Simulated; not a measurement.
# Cu2Br2, PBE: a self-consistent calculation at fixed positions

Program: an electronic-structure code (development build), plane waves with its own PAW datasets. The cell is disordered. It was generated, and needn't be a real material.

## Input

Lengths are in Å, energies in eV and positions fractional. Keys for the starting density, mixing and convergence are left out.

```yaml
crystal:
  lattice:
    - [4.607778, 0.567835, 0.321297]
    - [1.001042, 4.992299, -1.13117]
    - [-0.140245, -0.374778, 4.896472]
  atoms:
    - { symbol: Cu, position: [0.149361, 0.880044, 0.717629] }
    - { symbol: Cu, position: [0.139647, 0.280207, 0.348785] }
    - { symbol: Br, position: [0.73788, 0.799569, 0.158985] }
    - { symbol: Br, position: [0.522686, 0.321713, 0.858487] }
kpoints:
  mp_grid: { grid: [4, 4, 4], shift: [0.5, 0.5, 0.0] }
magnetization:
  spin_polarized: false
scf:
  occupations: { method: fermi_dirac }
  lower_state_search: "off"
hamiltonian:
  pseudopotentials: { kind: paw }
  xc: pbe
basis:
  ecutwfc: 420
```

## Result

- Free energy: -18814.4323 eV per cell, -4703.6081 eV per atom (its zero depends on the PAW datasets)
- Energy extrapolated to zero smearing: -18814.4184 eV per cell
- Valence electrons: 52
- k-points at the start of the run: 32
- Spin: not polarised

Electrons near each atom are the smooth valence density's integral over a sphere (radii in Å: Cu 1.40, Br 1.40). The spheres may overlap, only waves up to 11 Å⁻¹ are summed, and the values aren't ionic charges.

| Atom | Electrons |
|---|---|
| Cu 1 | 17.82 |
| Cu 2 | 17.83 |
| Br 3 | 5.92 |
| Br 4 | 5.94 |

Long-wave Fourier components of the smooth valence density, as the integral over the cell of the density times exp(-iG·r), in electrons:

| h k l | d, Å | Re | Im |
|---|---|---|---|
| 0 1 0 | 4.730 | 8.47 | -4.74 |
| 0 0 1 | 4.656 | -7.41 | 2.45 |
| 1 0 0 | 4.414 | 15.4 | -20.7 |
| 0 1 -1 | 4.017 | 16.2 | -4.66 |
| 1 1 0 | 3.898 | -0.04 | -6.18 |
| 1 0 1 | 3.431 | -4.75 | 9.96 |
| 1 1 -1 | 3.235 | 8.72 | -22.3 |
| 1 0 -1 | 3.016 | -13.5 | 11.8 |
| 0 1 1 | 2.891 | -17.9 | 16.9 |
| 1 -1 0 | 2.815 | 10.4 | -4.55 |
| 1 1 1 | 2.792 | -0.12 | 32.7 |
| 1 -1 1 | 2.763 | 21.7 | -14.6 |
| 0 2 -1 | 2.446 | 14.6 | -15.2 |
| 1 2 0 | 2.427 | 6.96 | 16.6 |

This state isn't known to be the ground state.
